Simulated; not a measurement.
# BaCl2, PBE with spin-orbit coupling: a self-consistent calculation at fixed positions

Program: an electronic-structure code (development build), plane waves with its own PAW datasets. The cell is a known structure type with other elements put in, at an estimated volume. It was generated, and needn't be a real material.

## Input

Lengths are in Å, energies in eV and positions fractional. Keys for the starting density, mixing and convergence are left out.

```yaml
crystal:
  lattice:
    - [0.0, 3.567083, 3.567083]
    - [3.567083, 0.0, 3.567083]
    - [3.567083, 3.567083, 0.0]
  atoms:
    - { symbol: Ba, position: [0.0, 0.0, 0.0] }
    - { symbol: Cl, position: [0.25, 0.25, 0.25] }
    - { symbol: Cl, position: [0.75, 0.75, 0.75] }
kpoints:
  mp_grid: { grid: [5, 5, 5], shift: [0.0, 0.0, 0.0] }
magnetization:
  noncollinear: true
  spin_orbit: true
scf:
  occupations: { method: fermi_dirac }
hamiltonian:
  pseudopotentials: { kind: paw_fr }
  xc: pbe
basis:
  ecutwfc: 420
```

## Result

- Free energy: -8121.0156 eV per cell, -2707.0052 eV per atom (its zero depends on the PAW datasets)
- Energy extrapolated to zero smearing: -8121.0156 eV per cell
- Valence electrons: 24
- k-points at the start of the run: 10
- Spin: spinor wavefunctions, with every site's spin moment under 0.01 μB

Electrons near each atom are the smooth valence density's integral over a sphere (radii in Å: Ba 1.40, Cl 1.28). The spheres may overlap, only waves up to 11 Å⁻¹ are summed, and the values aren't ionic charges.

| Atom | Electrons |
|---|---|
| Ba 1 | 7.35 |
| Cl 2 | 6.27 |
| Cl 3 | 6.27 |

Long-wave Fourier components of the smooth valence density, as its integral over the cell times exp(-iG·r), in electrons:

| h k l | d, Å | Re | Im |
|---|---|---|---|
| 0 1 0 | 4.119 | 5.37 | 0.00 |
| 1 0 0 | 4.119 | 5.37 | 0.00 |
| 0 0 1 | 4.119 | 5.37 | 0.00 |
| 1 1 1 | 4.119 | 5.37 | 0.00 |
| 1 1 0 | 3.567 | -4.29 | 0.00 |
| 0 1 1 | 3.567 | -4.29 | 0.00 |
| 1 0 1 | 3.567 | -4.29 | 0.00 |
| 0 1 -1 | 2.522 | 7.62 | 0.00 |
| 1 0 -1 | 2.522 | 7.62 | 0.00 |
| 1 2 1 | 2.522 | 7.62 | 0.00 |
| 1 -1 0 | 2.522 | 7.62 | 0.00 |
| 2 1 1 | 2.522 | 7.62 | 0.00 |
| 1 1 2 | 2.522 | 7.62 | 0.00 |
| 0 2 1 | 2.151 | 1.38 | 0.00 |

This state isn't known to be the ground state.
